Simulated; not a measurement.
# Ba4Si3GeZn4, r2SCAN: a self-consistent calculation at fixed positions

Program: an electronic-structure code (development build), plane waves with its own PAW datasets. The cell is a crystal's, with a point defect. It was generated, and needn't be a real material.

## Input

Lengths are in Å, energies in eV and positions fractional. Keys for the starting density, mixing and convergence are left out.

```yaml
crystal:
  lattice:
    - [6.901241, 3.949483, -0.116419]
    - [-2.213677, 3.799251, -0.027722]
    - [2.245896, 3.747197, 9.558139]
  atoms:
    - { symbol: Ba, position: [0.002764, 0.018448, 0.998082] }
    - { symbol: Ba, position: [0.506479, 0.517065, 0.996737] }
    - { symbol: Ba, position: [0.261047, 0.24533, 0.497697] }
    - { symbol: Ba, position: [0.745469, 0.784612, 0.505963] }
    - { symbol: Si, position: [0.03767, 0.358453, 0.268171] }
    - { symbol: Si, position: [0.559561, 0.858029, 0.250196] }
    - { symbol: Si, position: [0.451158, 0.145751, 0.759885] }
    - { symbol: Ge, position: [0.963939, 0.617223, 0.746447] }
    - { symbol: Zn, position: [0.290668, 0.591136, 0.758664] }
    - { symbol: Zn, position: [0.783517, 0.14537, 0.755357] }
    - { symbol: Zn, position: [0.196047, 0.872998, 0.250883] }
    - { symbol: Zn, position: [0.710567, 0.374488, 0.256925] }
kpoints:
  mp_grid: { grid: [3, 4, 2], shift: [0.0, 0.0, 0.0] }
magnetization:
  spin_polarized: false
scf:
  occupations: { method: fermi_dirac, width: 0.0347 }
  lower_state_search: "off"
hamiltonian:
  pseudopotentials: { kind: paw }
  xc: r2scan
basis:
  ecutwfc: 500
```

## Result

- Free energy: -43385.9359 eV per cell, -3615.4947 eV per atom (its zero depends on the PAW datasets)
- Energy extrapolated to zero smearing: -43385.9304 eV per cell
- Valence electrons: 114
- k-points at the start of the run: 14
- Spin: not polarised

Electrons near each atom are the smooth valence density's integral over a sphere (radii in Å: Ba 1.40, Si 1.40, Ge 1.40, Zn 1.40). The spheres may overlap, only waves up to 11 Å⁻¹ are summed, and the values aren't ionic charges.

| Atom | Electrons |
|---|---|
| Ba 1 | 7.35 |
| Ba 2 | 7.36 |
| Ba 3 | 7.36 |
| Ba 4 | 7.36 |
| Si 5 | 3.21 |
| Si 6 | 3.17 |
| Si 7 | 3.22 |
| Ge 8 | 12.94 |
| Zn 9 | 11.29 |
| Zn 10 | 11.23 |
| Zn 11 | 11.22 |
| Zn 12 | 11.28 |

Long-wave Fourier components of the smooth valence density, as its integral over the cell times exp(-iG·r), in electrons:

| h k l | d, Å | Re | Im |
|---|---|---|---|
| 0 0 1 | 9.626 | -0.04 | 10.3 |
| 1 0 0 | 7.426 | 9.42 | 3.00 |
| 1 0 1 | 7.270 | -1.79 | 7.43 |
| 1 0 -1 | 5.068 | 1.65 | -8.28 |
| 1 0 2 | 4.921 | -9.72 | -3.20 |
| 0 0 2 | 4.813 | -35.8 | 3.34 |
| 0 1 0 | 4.298 | -8.17 | 3.37 |
| 0 1 1 | 4.274 | -4.58 | -9.10 |
| 2 0 1 | 3.974 | -7.92 | 7.00 |
| 1 -1 0 | 3.861 | -6.96 | -6.14 |
| 1 1 1 | 3.834 | -7.88 | -10.9 |
| 2 0 0 | 3.713 | -17.8 | 1.67 |
| 0 1 -1 | 3.649 | 2.96 | 9.26 |
| 2 0 2 | 3.635 | 17.9 | -3.61 |

This state isn't known to be the ground state.
